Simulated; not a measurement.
# GaO2H2, a composed functional: a self-consistent calculation at fixed positions

Program: an electronic-structure code (development build), plane waves with its own PAW datasets. The cell is a known structure type with other elements put in, at an estimated volume. It was generated, and needn't be a real material.

## Input

Lengths are in Å, energies in eV and positions fractional. Keys for the starting density, mixing and convergence are left out.

```yaml
crystal:
  lattice:
    - [3.327626, 0.0, 0.0]
    - [-1.663813, 2.881811, 0.0]
    - [0.0, 0.0, 4.901831]
  atoms:
    - { symbol: Ga, position: [0.0, 0.0, 0.0] }
    - { symbol: O, position: [0.3333, 0.6667, 0.2153] }
    - { symbol: O, position: [0.6667, 0.3333, 0.7847] }
    - { symbol: H, position: [0.3333, 0.6667, 0.4537] }
    - { symbol: H, position: [0.6667, 0.3333, 0.5463] }
kpoints:
  mp_grid: { grid: [4, 4, 2], shift: [0, 0, 0] }
magnetization:
  spin_polarized: false
scf:
  occupations: { method: fermi_dirac, width: 0.1017 }
hamiltonian:
  pseudopotentials: { kind: paw }
  xc:
    exchange: pbe
    correlation: pbe
    exx: { coeff: 0.269, omega: 0.245 }
basis:
  ecutwfc: 420
```

## Result

The hybrid ran on the mesh above. Its free energy and density were then corrected to a 6×6×4 mesh, by adding the change that a PBE run showed between the two meshes.

- Free energy: -4947.5953 eV per cell, -989.5191 eV per atom (its zero depends on the PAW datasets)
- Valence electrons: 27
- k-points at the start of the run: 14
- Spin: not polarised

Electrons near each atom are the smooth valence density's integral over a sphere (radii in Å: Ga 1.40, O 0.95, H 0.66). The spheres may overlap, only waves up to 11 Å⁻¹ are summed, and the values aren't ionic charges.

| Atom | Electrons |
|---|---|
| Ga 1 | 11.94 |
| O 2 | 5.69 |
| O 3 | 5.69 |
| H 4 | 0.68 |
| H 5 | 0.68 |

Long-wave Fourier components of the smooth valence density, as its integral over the cell times exp(-iG·r), in electrons:

| h k l | d, Å | Re | Im |
|---|---|---|---|
| 0 0 1 | 4.902 | 11.9 | 0.00 |
| 0 1 0 | 2.882 | 3.99 | 0.00 |
| 1 0 0 | 2.882 | 3.99 | 0.00 |
| 1 -1 0 | 2.882 | 3.98 | 0.00 |
| 1 0 1 | 2.484 | 0.92 | 0.00 |
| 1 0 -1 | 2.484 | 14.4 | 0.00 |
| 0 1 1 | 2.484 | 14.4 | 0.00 |
| 0 1 -1 | 2.484 | 0.92 | 0.00 |
| 1 -1 1 | 2.484 | 14.4 | 0.00 |
| 1 -1 -1 | 2.484 | 0.92 | 0.00 |
| 0 0 2 | 2.451 | 1.69 | 0.00 |
| 0 1 2 | 1.867 | 10.6 | 0.00 |
| 0 1 -2 | 1.867 | 7.21 | 0.00 |
| 1 0 2 | 1.867 | 7.21 | 0.00 |

This state isn't known to be the ground state.
